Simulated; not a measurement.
# Ag2Ir4S8, revPBE: a self-consistent calculation at fixed positions

Program: an electronic-structure code (development build), plane waves with its own PAW datasets. The cell is a known structure type with other elements put in, then strained and with its atoms displaced. It was generated, and needn't be a real material.

## Input

Lengths are in Å, energies in eV and positions fractional. Keys for the starting density, mixing and convergence are left out.

```yaml
crystal:
  lattice:
    - [0.031808, 6.905282, -0.090302]
    - [6.942436, 0.031808, -0.088882]
    - [3.552028, 3.534489, -5.134443]
  atoms:
    - { symbol: Ag, position: [0.994289, 0.000644, 0.006555] }
    - { symbol: Ag, position: [0.752647, 0.257653, 0.497282] }
    - { symbol: Ir, position: [0.880467, 0.633429, 0.737947] }
    - { symbol: Ir, position: [0.360965, 0.624891, 0.259208] }
    - { symbol: Ir, position: [0.37711, 0.619691, 0.743386] }
    - { symbol: Ir, position: [0.378142, 0.125783, 0.252033] }
    - { symbol: S, position: [0.623203, 0.38229, 0.22668] }
    - { symbol: S, position: [0.143495, 0.398041, 0.721123] }
    - { symbol: S, position: [0.157765, 0.38979, 0.218839] }
    - { symbol: S, position: [0.12895, 0.867583, 0.729024] }
    - { symbol: S, position: [0.111894, 0.863847, 0.276842] }
    - { symbol: S, position: [0.604535, 0.369353, 0.782602] }
    - { symbol: S, position: [0.598151, 0.8635, 0.284983] }
    - { symbol: S, position: [0.610636, 0.853512, 0.773226] }
kpoints:
  mp_grid: { grid: [3, 3, 4], shift: [0.5, 0.0, 0.0] }
magnetization:
  spin_polarized: false
scf:
  occupations: { method: fermi_dirac }
  lower_state_search: "off"
hamiltonian:
  pseudopotentials: { kind: paw }
  xc: revpbe
basis:
  ecutwfc: 420
```

## Result

- Free energy: -70210.4400 eV per cell, -5015.0314 eV per atom (its zero depends on the PAW datasets)
- Energy extrapolated to zero smearing: -70210.3139 eV per cell
- Valence electrons: 154
- k-points at the start of the run: 19
- Spin: not polarised

Electrons near each atom are the smooth valence density's integral over a sphere (radii in Å: Ag 1.40, Ir 1.40, S 1.32). The spheres may overlap, only waves up to 11 Å⁻¹ are summed, and the values aren't ionic charges.

| Atom | Electrons |
|---|---|
| Ag 1 | 18.61 |
| Ag 2 | 18.54 |
| Ir 3 | 16.20 |
| Ir 4 | 16.14 |
| Ir 5 | 16.25 |
| Ir 6 | 16.23 |
| S 7 | 5.57 |
| S 8 | 5.69 |
| S 9 | 5.65 |
| S 10 | 5.60 |
| S 11 | 5.67 |
| S 12 | 5.65 |
| S 13 | 5.71 |
| S 14 | 5.56 |

Long-wave Fourier components of the smooth valence density, as its integral over the cell times exp(-iG·r), in electrons:

| h k l | d, Å | Re | Im |
|---|---|---|---|
| 0 1 1 | 5.787 | -4.39 | -8.40 |
| 1 0 1 | 5.767 | -5.61 | 5.20 |
| 0 1 0 | 5.651 | -6.25 | 5.69 |
| 1 0 0 | 5.629 | -4.71 | -6.15 |
| 0 0 1 | 5.042 | -2.66 | -0.92 |
| 1 1 1 | 4.916 | 0.23 | 0.57 |
| 1 -1 0 | 4.873 | 0.02 | 0.07 |
| 1 1 2 | 3.586 | 28.5 | -2.48 |
| 1 -1 1 | 3.505 | 27.9 | 1.93 |
| 1 -1 -1 | 3.503 | 28.2 | -0.89 |
| 0 2 1 | 3.470 | 27.7 | -0.47 |
| 1 1 0 | 3.457 | 27.9 | 3.29 |
| 2 0 1 | 3.452 | 27.6 | 0.85 |
| 0 1 2 | 3.056 | 26.0 | -25.5 |

This state isn't known to be the ground state.
